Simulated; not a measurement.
# B4N2Mo, r2SCAN: a self-consistent calculation at fixed positions

Program: an electronic-structure code (development build), plane waves with its own PAW datasets. The cell is a known structure type with other elements put in, then strained and with its atoms displaced. It was generated, and needn't be a real material.

## Input

Lengths are in Å, energies in eV and positions fractional. Keys for the starting density, mixing and convergence are left out.

```yaml
crystal:
  lattice:
    - [-0.004846, -0.017524, 2.958568]
    - [3.085122, 0.117994, -0.00508]
    - [1.784518, 6.135702, -1.519116]
  atoms:
    - { symbol: B, position: [0.955382, 0.581885, 0.872588] }
    - { symbol: B, position: [0.044836, 0.479103, 0.099386] }
    - { symbol: B, position: [0.400862, 0.624757, 0.746578] }
    - { symbol: B, position: [0.641224, 0.346608, 0.251275] }
    - { symbol: "N", position: [0.173958, 0.819274, 0.374015] }
    - { symbol: "N", position: [0.823329, 0.187659, 0.638021] }
    - { symbol: Mo, position: [0.511655, 0.007081, 0.002666] }
kpoints:
  mp_grid: { grid: [6, 6, 3], shift: [0.5, 0.0, 0.0] }
magnetization:
  spin_polarized: false
scf:
  occupations: { method: fermi_dirac }
  lower_state_search: "off"
hamiltonian:
  pseudopotentials: { kind: paw }
  xc: r2scan
basis:
  ecutwfc: 500
```

## Result

- Free energy: -6349.7813 eV per cell, -907.1116 eV per atom (its zero depends on the PAW datasets)
- Energy extrapolated to zero smearing: -6349.7302 eV per cell
- Valence electrons: 36
- k-points at the start of the run: 54
- Spin: not polarised

Electrons near each atom are the smooth valence density's integral over a sphere (radii in Å: B 1.15, N 1.02, Mo 1.40). The spheres may overlap, only waves up to 11 Å⁻¹ are summed, and the values aren't ionic charges.

| Atom | Electrons |
|---|---|
| B 1 | 4.20 |
| B 2 | 4.16 |
| B 3 | 3.20 |
| B 4 | 3.06 |
| N 5 | 4.41 |
| N 6 | 4.43 |
| Mo 7 | 13.67 |

Long-wave Fourier components of the smooth valence density, as its integral over the cell times exp(-iG·r), in electrons:

| h k l | d, Å | Re | Im |
|---|---|---|---|
| 0 0 1 | 6.054 | 9.46 | 0.35 |
| 0 1 1 | 3.040 | 5.69 | -0.58 |
| 0 0 2 | 3.027 | 5.13 | -0.18 |
| 0 1 0 | 2.929 | 5.72 | -0.01 |
| 1 0 -1 | 2.882 | -4.34 | 0.58 |
| 1 0 0 | 2.866 | -3.67 | 0.78 |
| 0 1 2 | 2.545 | 1.24 | 0.13 |
| 1 0 -2 | 2.400 | -8.66 | -0.48 |
| 1 0 1 | 2.373 | -8.56 | 0.65 |
| 0 1 -1 | 2.361 | 0.91 | 0.20 |
| 1 -1 -1 | 2.136 | -0.88 | -0.12 |
| 1 1 0 | 2.130 | -0.78 | 0.73 |
| 1 -1 -2 | 2.055 | -8.21 | -0.40 |
| 1 1 1 | 2.038 | -7.80 | 0.85 |

This state isn't known to be the ground state.
